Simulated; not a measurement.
# NdAg2, PBE: a self-consistent calculation at fixed positions

Program: an electronic-structure code (development build), plane waves with its own PAW datasets. The cell is a crystal's, with a point defect. It was generated, and needn't be a real material.

## Input

Lengths are in Å, energies in eV and positions fractional. Keys for the starting density, mixing and convergence are left out.

```yaml
crystal:
  lattice:
    - [7.629148, 0.206425, -0.205648]
    - [0.103213, 3.689766, -0.090095]
    - [-0.102824, -0.090095, 3.83422]
  atoms:
    - { symbol: Nd, position: [0.254878, 0.453958, 0.561778] }
    - { symbol: Ag, position: [0.021436, 0.984795, 0.994365] }
    - { symbol: Ag, position: [0.512574, 0.920889, 0.04817] }
kpoints:
  mp_grid: { grid: [3, 5, 5], shift: [0.5, 0.0, 0.0] }
magnetization:
  spin_polarized: false
scf:
  occupations: { method: gaussian, width: 0.1629 }
  lower_state_search: "off"
hamiltonian:
  pseudopotentials: { kind: paw }
  xc: pbe
basis:
  ecutwfc: 420
```

## Result

- Free energy: -22509.3301 eV per cell, -7503.1100 eV per atom (its zero depends on the PAW datasets)
- Energy extrapolated to zero smearing: -22509.1344 eV per cell
- Valence electrons: 52
- k-points at the start of the run: 38
- Spin: not polarised

Electrons near each atom are the smooth valence density's integral over a sphere (radii in Å: Nd 1.40, Ag 1.40). The spheres may overlap, only waves up to 11 Å⁻¹ are summed, and the values aren't ionic charges.

| Atom | Electrons |
|---|---|
| Nd 1 | 11.47 |
| Ag 2 | 17.97 |
| Ag 3 | 17.93 |

Long-wave Fourier components of the smooth valence density, as its integral over the cell times exp(-iG·r), in electrons:

| h k l | d, Å | Re | Im |
|---|---|---|---|
| 1 0 0 | 7.613 | -0.48 | -13.1 |
| 0 0 1 | 3.827 | 20.8 | -0.64 |
| 2 0 0 | 3.806 | 20.0 | -5.66 |
| 0 1 0 | 3.683 | 19.2 | 5.91 |
| 1 0 -1 | 3.493 | -2.56 | 1.65 |
| 1 1 0 | 3.386 | -0.72 | 0.99 |
| 1 0 1 | 3.350 | 3.88 | 10.3 |
| 1 -1 0 | 3.248 | 3.99 | 10.9 |
| 2 0 -1 | 2.772 | 28.7 | 0.05 |
| 2 1 0 | 2.720 | 28.1 | 3.18 |
| 0 1 -1 | 2.716 | 24.3 | 12.7 |
| 2 0 1 | 2.631 | 26.3 | -10.1 |
| 1 1 -1 | 2.622 | 6.09 | -12.7 |
| 0 1 1 | 2.595 | 27.5 | 3.11 |

This state isn't known to be the ground state.
